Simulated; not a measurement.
# RbScP2, Hartree-Fock: a self-consistent calculation at fixed positions

Program: an electronic-structure code (development build), plane waves with its own PAW datasets. The cell is a known structure type with other elements put in, then strained and with its atoms displaced. It was generated, and needn't be a real material.

## Input

Lengths are in Å, energies in eV and positions fractional. Keys for the starting density, mixing and convergence are left out.

```yaml
crystal:
  lattice:
    - [1.877239, 3.343958, 0.19443]
    - [-1.810232, 3.305271, 0.13118]
    - [0.102383, -1.845715, 7.526493]
  atoms:
    - { symbol: Rb, position: [0.068359, 0.94348, 0.050369] }
    - { symbol: Sc, position: [0.493122, 0.504836, 0.48909] }
    - { symbol: P, position: [0.258375, 0.159092, 0.681374] }
    - { symbol: P, position: [0.737059, 0.722888, 0.334844] }
kpoints:
  mp_grid: { grid: [3, 3, 1], shift: [0, 0, 0] }
magnetization:
  spin_polarized: false
scf:
  occupations: { method: fermi_dirac }
hamiltonian:
  pseudopotentials: { kind: paw }
  xc: hf
basis:
  ecutwfc: 420
```

## Result

The hybrid ran on the mesh above. Its free energy and density were then corrected to a 6×6×3 mesh, by adding the change that a PBE run showed between the two meshes.

- Free energy: -6825.3260 eV per cell, -1706.3315 eV per atom (its zero depends on the PAW datasets)
- Valence electrons: 30
- k-points at the start of the run: 5
- Spin: not polarised

Electrons near each atom are the smooth valence density's integral over a sphere (radii in Å: Rb 1.40, Sc 1.40, P 1.39). The spheres may overlap, only waves up to 11 Å⁻¹ are summed, and the values aren't ionic charges.

| Atom | Electrons |
|---|---|
| Rb 1 | 7.53 |
| Sc 2 | 9.81 |
| P 3 | 4.42 |
| P 4 | 4.93 |

Long-wave Fourier components of the smooth valence density, as its integral over the cell times exp(-iG·r), in electrons:

| h k l | d, Å | Re | Im |
|---|---|---|---|
| 0 0 1 | 7.605 | -6.60 | -2.91 |
| 0 0 2 | 3.802 | 8.28 | -1.70 |
| 1 1 0 | 3.267 | 7.32 | -1.84 |
| 1 0 0 | 3.248 | -2.86 | -2.11 |
| 1 1 -1 | 3.234 | -0.60 | 2.15 |
| 0 1 0 | 3.173 | -1.48 | 2.39 |
| 0 1 -1 | 3.062 | 6.52 | 0.52 |
| 1 0 -1 | 3.062 | 7.07 | -0.85 |
| 1 0 1 | 2.917 | 12.0 | -2.21 |
| 1 1 1 | 2.813 | -0.74 | -1.05 |
| 0 1 1 | 2.811 | 11.9 | 1.04 |
| 1 1 -2 | 2.751 | 10.6 | 2.11 |
| 0 1 -2 | 2.595 | -2.00 | 4.41 |
| 1 0 -2 | 2.555 | 0.27 | 1.56 |

This state isn't known to be the ground state.
